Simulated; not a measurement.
# Ti4C2S2, r2SCAN +U: a self-consistent calculation at fixed positions

Program: an electronic-structure code (development build), plane waves with its own PAW datasets. The cell matches entry 9008971 of the Crystallography Open Database, at 0.985 times its volume per atom.

## Input

Lengths are in Å, energies in eV and positions fractional. Keys for the starting density, mixing and convergence are left out.

```yaml
crystal:
  lattice:
    - [3.19407887, 0.0, 0.0]
    - [-1.59703944, 2.76615191, 0.0]
    - [0.0, 0.0, 11.14444966]
  atoms:
    - { symbol: Ti, position: [0.33333, 0.66667, 0.099] }
    - { symbol: Ti, position: [0.66666, 0.33333, 0.599] }
    - { symbol: Ti, position: [0.33333, 0.66667, 0.401] }
    - { symbol: Ti, position: [0.66667, 0.33334, 0.901] }
    - { symbol: C, position: [0.0, 0.0, 0.0] }
    - { symbol: C, position: [0.0, 0.0, 0.5] }
    - { symbol: S, position: [0.66667, 0.33333, 0.25] }
    - { symbol: S, position: [0.33334, 0.66667, 0.75] }
kpoints:
  mp_grid: { grid: [6, 6, 2], shift: [0.0, 0.0, 0.0] }
magnetization:
  spin_polarized: true
scf:
  occupations: { method: gaussian, width: 0.0123 }
hamiltonian:
  pseudopotentials: { kind: paw }
  xc: r2scan
  hubbard:
    projectors: all-electron-ortho-atomic
    sites: [{ species: Ti, l: d, u_eff: 1.46 }]
basis:
  ecutwfc: 500
```

## Result

- Free energy: -12338.0288 eV per cell, -1542.2536 eV per atom (its zero depends on the PAW datasets)
- Energy extrapolated to zero smearing: -12338.0286 eV per cell
- Valence electrons: 68
- k-points at the start of the run: 14
- Spin: collinear, with every site's spin moment under 0.01 μB

Electrons near each atom are the smooth valence density's integral over a sphere (radii in Å: Ti 1.40, C 1.06, S 1.32). The spheres may overlap, only waves up to 11 Å⁻¹ are summed, and the values aren't ionic charges.

| Atom | Electrons |
|---|---|
| Ti 1 | 11.32 |
| Ti 2 | 11.32 |
| Ti 3 | 11.32 |
| Ti 4 | 11.32 |
| C 5 | 4.01 |
| C 6 | 4.01 |
| S 7 | 5.70 |
| S 8 | 5.70 |

Long-wave Fourier components of the smooth valence density, as its integral over the cell times exp(-iG·r), in electrons:

| h k l | d, Å | Re | Im |
|---|---|---|---|
| 0 0 2 | 5.572 | 10.6 | 0.00 |
| 0 0 4 | 2.786 | -12.4 | 0.00 |
| 0 1 0 | 2.766 | -11.4 | 0.00 |
| 1 0 0 | 2.766 | -11.4 | 0.00 |
| 1 -1 0 | 2.766 | -11.4 | 0.00 |
| 0 1 1 | 2.685 | 9.60 | 0.00 |
| 0 1 -1 | 2.685 | -9.60 | 0.00 |
| 1 0 1 | 2.685 | -9.60 | 0.00 |
| 1 0 -1 | 2.685 | 9.60 | 0.00 |
| 1 -1 1 | 2.685 | 9.60 | 0.00 |
| 1 -1 -1 | 2.685 | -9.60 | 0.00 |
| 0 1 2 | 2.478 | 1.64 | 0.00 |
| 0 1 -2 | 2.478 | 1.64 | 0.00 |
| 1 0 2 | 2.478 | 1.64 | 0.00 |

This state isn't known to be the ground state.
